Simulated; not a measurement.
# In2Sb4S8Br2, PBEsol: a self-consistent calculation at fixed positions

Program: an electronic-structure code (development build), plane waves with its own PAW datasets. The cell is strained, with displaced atoms. It was generated, and needn't be a real material.

## Input

Lengths are in Å, energies in eV and positions fractional. Keys for the starting density, mixing and convergence are left out.

```yaml
crystal:
  lattice:
    - [-0.008944, 3.81999, -0.009624]
    - [10.007332, -1.933328, 0.032122]
    - [-4.407086, 1.945549, -9.989495]
  atoms:
    - { symbol: In, position: [0.297061, 0.114814, 0.430308] }
    - { symbol: In, position: [0.696042, 0.909936, 0.570082] }
    - { symbol: Sb, position: [0.039783, 0.316872, 0.227109] }
    - { symbol: Sb, position: [0.941555, 0.682944, 0.781224] }
    - { symbol: Sb, position: [0.697461, 0.31118, 0.913516] }
    - { symbol: Sb, position: [0.340184, 0.671396, 0.074058] }
    - { symbol: S, position: [0.209352, 0.075047, 0.662169] }
    - { symbol: S, position: [0.75968, 0.91379, 0.348042] }
    - { symbol: S, position: [0.305497, 0.504639, 0.874634] }
    - { symbol: S, position: [0.669788, 0.483775, 0.124589] }
    - { symbol: S, position: [0.082109, 0.16284, 0.973274] }
    - { symbol: S, position: [0.907282, 0.816305, 0.014091] }
    - { symbol: S, position: [0.495213, 0.156539, 0.230116] }
    - { symbol: S, position: [0.516868, 0.875402, 0.786815] }
    - { symbol: Br, position: [0.884182, 0.303584, 0.506628] }
    - { symbol: Br, position: [0.098445, 0.67314, 0.473221] }
kpoints:
  mp_grid: { grid: [5, 2, 2], shift: [0.0, 0.0, 0.5] }
magnetization:
  spin_polarized: false
scf:
  occupations: { method: cold, width: 0.2653 }
  lower_state_search: "off"
hamiltonian:
  pseudopotentials: { kind: paw }
  xc: pbesol
basis:
  ecutwfc: 420
```

## Result

- Free energy: -49240.1159 eV per cell, -3077.5072 eV per atom (its zero depends on the PAW datasets)
- Energy extrapolated to zero smearing: -49240.1159 eV per cell
- Valence electrons: 148
- k-points at the start of the run: 10
- Spin: not polarised

Electrons near each atom are the smooth valence density's integral over a sphere (radii in Å: In 1.40, Sb 1.40, S 1.32, Br 1.40). The spheres may overlap, only waves up to 11 Å⁻¹ are summed, and the values aren't ionic charges.

| Atom | Electrons |
|---|---|
| In 1 | 11.58 |
| In 2 | 11.60 |
| Sb 3 | 13.01 |
| Sb 4 | 12.99 |
| Sb 5 | 13.12 |
| Sb 6 | 13.26 |
| S 7 | 5.36 |
| S 8 | 5.30 |
| S 9 | 5.55 |
| S 10 | 5.44 |
| S 11 | 5.23 |
| S 12 | 5.38 |
| S 13 | 5.44 |
| S 14 | 5.21 |
| Br 15 | 6.19 |
| Br 16 | 6.05 |

Long-wave Fourier components of the smooth valence density, as its integral over the cell times exp(-iG·r), in electrons:

| h k l | d, Å | Re | Im |
|---|---|---|---|
| 0 0 1 | 9.973 | 9.18 | 0.59 |
| 0 1 0 | 9.142 | 1.72 | -2.84 |
| 0 1 -1 | 8.732 | -10.5 | -0.19 |
| 0 1 1 | 5.686 | -46.7 | 4.31 |
| 0 1 -2 | 5.394 | -7.84 | 1.62 |
| 0 2 -1 | 4.993 | -15.0 | -2.91 |
| 0 0 2 | 4.986 | 10.0 | 5.19 |
| 0 2 0 | 4.571 | -24.2 | -2.87 |
| 0 2 -2 | 4.366 | -0.99 | 1.94 |
| 0 1 2 | 3.780 | 18.1 | 1.20 |
| 1 -1 1 | 3.737 | 8.98 | 0.20 |
| 1 0 0 | 3.727 | 8.54 | 2.71 |
| 0 2 1 | 3.634 | -14.2 | 1.43 |
| 0 1 -3 | 3.634 | -18.9 | 0.02 |

This state isn't known to be the ground state.
